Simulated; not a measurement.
# Rb3Cl6Sc, PBE: a self-consistent calculation at fixed positions

Program: an electronic-structure code (development build), plane waves with its own PAW datasets. The cell is disordered. It was generated, and needn't be a real material.

## Input

Lengths are in Å, energies in eV and positions fractional. Keys for the starting density, mixing and convergence are left out.

```yaml
crystal:
  lattice:
    - [6.44363, -1.310915, 0.210363]
    - [0.704274, 6.77208, 0.951153]
    - [-0.564893, -0.786546, 6.925239]
  atoms:
    - { symbol: Rb, position: [0.559348, 0.876671, 0.166688] }
    - { symbol: Rb, position: [0.871014, 0.762847, 0.709171] }
    - { symbol: Rb, position: [0.394987, 0.084179, 0.655132] }
    - { symbol: Cl, position: [0.229723, 0.515581, 0.288497] }
    - { symbol: Cl, position: [0.780909, 0.352678, 0.50201] }
    - { symbol: Cl, position: [0.982708, 0.094744, 0.379274] }
    - { symbol: Cl, position: [0.411934, 0.557947, 0.620187] }
    - { symbol: Cl, position: [0.260076, 0.243986, 0.061619] }
    - { symbol: Cl, position: [0.997719, 0.281953, 0.7865] }
    - { symbol: Sc, position: [0.74432, 0.396032, 0.09077] }
kpoints:
  mp_grid: { grid: [3, 3, 3], shift: [0.0, 0.0, 0.5] }
magnetization:
  spin_polarized: false
scf:
  occupations: { method: fermi_dirac }
  lower_state_search: "off"
hamiltonian:
  pseudopotentials: { kind: paw }
  xc: pbe
basis:
  ecutwfc: 420
```

## Result

- Free energy: -18421.3752 eV per cell, -1842.1375 eV per atom (its zero depends on the PAW datasets)
- Energy extrapolated to zero smearing: -18421.2403 eV per cell
- Valence electrons: 80
- k-points at the start of the run: 14
- Spin: not polarised

Electrons near each atom are the smooth valence density's integral over a sphere (radii in Å: Rb 1.40, Cl 1.28, Sc 1.40). The spheres may overlap, only waves up to 11 Å⁻¹ are summed, and the values aren't ionic charges.

| Atom | Electrons |
|---|---|
| Rb 1 | 7.45 |
| Rb 2 | 7.45 |
| Rb 3 | 7.46 |
| Cl 4 | 6.15 |
| Cl 5 | 6.21 |
| Cl 6 | 6.21 |
| Cl 7 | 6.15 |
| Cl 8 | 6.16 |
| Cl 9 | 6.19 |
| Sc 10 | 9.15 |

Long-wave Fourier components of the smooth valence density, as its integral over the cell times exp(-iG·r), in electrons:

| h k l | d, Å | Re | Im |
|---|---|---|---|
| 0 0 1 | 6.990 | -4.18 | -0.54 |
| 0 1 0 | 6.845 | -6.89 | -14.8 |
| 1 0 0 | 6.550 | 0.77 | 3.89 |
| 1 -1 0 | 4.963 | 0.95 | 4.70 |
| 0 1 1 | 4.929 | -3.61 | -1.17 |
| 0 1 -1 | 4.853 | 0.55 | -5.12 |
| 1 0 -1 | 4.836 | -2.55 | -1.38 |
| 1 0 1 | 4.724 | -2.13 | 4.62 |
| 1 1 0 | 4.530 | -3.32 | -9.94 |
| 1 -1 -1 | 4.104 | -8.94 | -6.96 |
| 1 -1 1 | 3.992 | 7.07 | 2.27 |
| 1 1 -1 | 3.812 | -7.40 | 0.70 |
| 1 1 1 | 3.792 | -9.64 | -8.87 |
| 0 0 2 | 3.495 | -5.62 | -16.9 |

This state isn't known to be the ground state.
